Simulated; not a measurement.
# Co4As2, r2SCAN: a self-consistent calculation at fixed positions

Program: an electronic-structure code (development build), plane waves with its own PAW datasets. The cell is a known structure type with other elements put in, then strained and with its atoms displaced. It was generated, and needn't be a real material.

## Input

Lengths are in Å, energies in eV and positions fractional. Keys for the starting density, mixing and convergence are left out.

```yaml
crystal:
  lattice:
    - [3.66509, -0.004398, 0.000957]
    - [-0.004398, 3.677215, -0.002841]
    - [0.001575, -0.004679, 6.049463]
  atoms:
    - { symbol: Co, position: [0.973649, 0.081785, 0.032429] }
    - { symbol: Co, position: [0.493121, 0.500677, 0.951459] }
    - { symbol: Co, position: [0.005941, 0.462639, 0.301726] }
    - { symbol: Co, position: [0.508228, 0.981693, 0.673088] }
    - { symbol: As, position: [0.00878, 0.484527, 0.728804] }
    - { symbol: As, position: [0.430888, 0.006111, 0.270545] }
kpoints:
  mp_grid: { grid: [5, 5, 3], shift: [0.0, 0.0, 0.0] }
magnetization:
  spin_polarized: false
scf:
  occupations: { method: fermi_dirac }
  lower_state_search: "off"
hamiltonian:
  pseudopotentials: { kind: paw }
  xc: r2scan
basis:
  ecutwfc: 500
```

## Result

- Free energy: -30252.9415 eV per cell, -5042.1569 eV per atom (its zero depends on the PAW datasets)
- Energy extrapolated to zero smearing: -30252.7688 eV per cell
- Valence electrons: 98
- k-points at the start of the run: 38
- Spin: not polarised

Electrons near each atom are the smooth valence density's integral over a sphere (radii in Å: Co 1.39, As 1.40). The spheres may overlap, only waves up to 11 Å⁻¹ are summed, and the values aren't ionic charges.

| Atom | Electrons |
|---|---|
| Co 1 | 17.23 |
| Co 2 | 17.11 |
| Co 3 | 16.77 |
| Co 4 | 16.58 |
| As 5 | 14.45 |
| As 6 | 14.44 |

Long-wave Fourier components of the smooth valence density, as the integral over the cell of the density times exp(-iG·r), in electrons:

| h k l | d, Å | Re | Im |
|---|---|---|---|
| 0 0 1 | 6.050 | 14.5 | 0.56 |
| 0 1 0 | 3.677 | -1.46 | -9.96 |
| 1 0 0 | 3.665 | 0.85 | -3.53 |
| 0 1 -1 | 3.144 | 1.67 | -2.38 |
| 0 1 1 | 3.140 | -8.16 | -9.10 |
| 1 0 1 | 3.135 | -2.34 | -8.61 |
| 1 0 -1 | 3.134 | 6.12 | 12.7 |
| 0 0 2 | 3.025 | -14.8 | -0.59 |
| 1 -1 0 | 2.599 | -19.0 | 10.3 |
| 1 1 0 | 2.593 | -17.8 | -10.4 |
| 1 -1 1 | 2.389 | 26.7 | 6.96 |
| 1 -1 -1 | 2.387 | 31.9 | 4.61 |
| 1 1 -1 | 2.384 | 36.4 | -2.90 |
| 1 1 1 | 2.382 | 26.0 | -0.73 |

This state isn't known to be the ground state. Spin polarisation was switched off, and a magnetic state may lie much lower.
